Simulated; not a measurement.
# Sn2SrV2, PBE: a self-consistent calculation at fixed positions

Program: an electronic-structure code (development build), plane waves with its own PAW datasets. The cell is a known structure type with other elements put in, at an estimated volume. It was generated, and needn't be a real material.

## Input

Lengths are in Å, energies in eV and positions fractional. Keys for the starting density, mixing and convergence are left out.

```yaml
crystal:
  lattice:
    - [0.0, 4.30192232, 0.0]
    - [4.30192232, 0.0, 0.0]
    - [2.15096116, 2.15096116, -5.39669431]
  atoms:
    - { symbol: Sn, position: [0.378, 0.378, 0.244] }
    - { symbol: Sn, position: [0.622, 0.622, 0.756] }
    - { symbol: Sr, position: [0.0, 0.0, 0.0] }
    - { symbol: V, position: [0.75, 0.25, 0.5] }
    - { symbol: V, position: [0.25, 0.75, 0.5] }
kpoints:
  mp_grid: { grid: [5, 5, 4], shift: [0.0, 0.0, 0.0] }
magnetization:
  spin_polarized: false
scf:
  occupations: { method: fermi_dirac }
  lower_state_search: "off"
hamiltonian:
  pseudopotentials: { kind: paw }
  xc: pbe
basis:
  ecutwfc: 420
```

## Result

- Free energy: -21416.0943 eV per cell, -4283.2189 eV per atom (its zero depends on the PAW datasets)
- Energy extrapolated to zero smearing: -21416.0185 eV per cell
- Valence electrons: 64
- k-points at the start of the run: 33
- Spin: not polarised

Electrons near each atom are the smooth valence density's integral over a sphere (radii in Å: Sn 1.40, Sr 1.40, V 1.40). The spheres may overlap, only waves up to 11 Å⁻¹ are summed, and the values aren't ionic charges.

| Atom | Electrons |
|---|---|
| Sn 1 | 12.80 |
| Sn 2 | 12.80 |
| Sr 3 | 8.17 |
| V 4 | 12.31 |
| V 5 | 12.31 |

Long-wave Fourier components of the smooth valence density, as its integral over the cell times exp(-iG·r), in electrons:

| h k l | d, Å | Re | Im |
|---|---|---|---|
| 0 0 1 | 5.397 | -13.9 | 0.00 |
| 0 1 0 | 3.996 | -8.32 | 0.00 |
| 0 1 1 | 3.996 | -8.32 | 0.00 |
| 1 0 0 | 3.996 | -8.32 | 0.00 |
| 1 0 1 | 3.996 | -8.32 | 0.00 |
| 1 1 1 | 3.042 | 4.45 | 0.00 |
| 1 -1 0 | 3.042 | 4.45 | 0.00 |
| 0 1 2 | 2.760 | 14.3 | 0.00 |
| 0 1 -1 | 2.760 | 14.3 | 0.00 |
| 1 0 2 | 2.760 | 14.3 | 0.00 |
| 1 0 -1 | 2.760 | 14.3 | 0.00 |
| 0 0 2 | 2.698 | 4.44 | 0.00 |
| 1 1 0 | 2.650 | 19.6 | 0.00 |
| 1 1 2 | 2.650 | 19.6 | 0.00 |

This state isn't known to be the ground state.
